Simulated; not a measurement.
# Ni4La2, r2SCAN: a self-consistent calculation at fixed positions

Program: an electronic-structure code (development build), plane waves with its own PAW datasets. The cell is a known structure type with other elements put in, at an estimated volume. It was generated, and needn't be a real material.

## Input

Lengths are in Å, energies in eV and positions fractional. Keys for the starting density, mixing and convergence are left out.

```yaml
crystal:
  lattice:
    - [0.0, 3.738717, 3.738717]
    - [3.738717, 0.0, 3.738717]
    - [3.738717, 3.738717, 0.0]
  atoms:
    - { symbol: Ni, position: [0.625, 0.625, 0.625] }
    - { symbol: Ni, position: [0.125, 0.625, 0.625] }
    - { symbol: Ni, position: [0.625, 0.625, 0.125] }
    - { symbol: Ni, position: [0.625, 0.125, 0.625] }
    - { symbol: La, position: [0.0, 0.0, 0.0] }
    - { symbol: La, position: [0.25, 0.25, 0.25] }
kpoints:
  mp_grid: { grid: [4, 4, 4], shift: [0.0, 0.0, 0.0] }
magnetization:
  spin_polarized: false
scf:
  occupations: { method: fermi_dirac }
  lower_state_search: "off"
hamiltonian:
  pseudopotentials: { kind: paw }
  xc: r2scan
basis:
  ecutwfc: 500
```

## Result

- Free energy: -35911.9439 eV per cell, -5985.3240 eV per atom (its zero depends on the PAW datasets)
- Energy extrapolated to zero smearing: -35911.8865 eV per cell
- Valence electrons: 94
- k-points at the start of the run: 8
- Spin: not polarised

Electrons near each atom are the smooth valence density's integral over a sphere (radii in Å: Ni 1.38, La 1.40). The spheres may overlap, only waves up to 11 Å⁻¹ are summed, and the values aren't ionic charges.

| Atom | Electrons |
|---|---|
| Ni 1 | 17.59 |
| Ni 2 | 17.59 |
| Ni 3 | 17.59 |
| Ni 4 | 17.59 |
| La 5 | 8.51 |
| La 6 | 8.51 |

Long-wave Fourier components of the smooth valence density, as its integral over the cell times exp(-iG·r), in electrons:

| h k l | d, Å | Re | Im |
|---|---|---|---|
| 0 0 1 | 4.317 | -15.7 | 15.7 |
| 0 1 0 | 4.317 | -15.7 | 15.7 |
| 1 0 0 | 4.317 | -15.7 | 15.7 |
| 1 1 1 | 4.317 | -15.7 | -15.7 |
| 0 1 -1 | 2.644 | 6.17 | 0.00 |
| 1 0 -1 | 2.644 | 6.17 | 0.00 |
| 1 1 2 | 2.644 | 6.17 | 0.00 |
| 1 2 1 | 2.644 | 6.17 | 0.00 |
| 1 -1 0 | 2.644 | 6.17 | 0.00 |
| 2 1 1 | 2.644 | 6.17 | 0.00 |
| 0 1 2 | 2.255 | 18.4 | 18.4 |
| 0 2 1 | 2.255 | 18.4 | 18.4 |
| 1 0 2 | 2.255 | 18.4 | 18.4 |
| 1 1 -1 | 2.255 | 18.4 | -18.4 |

This state isn't known to be the ground state.
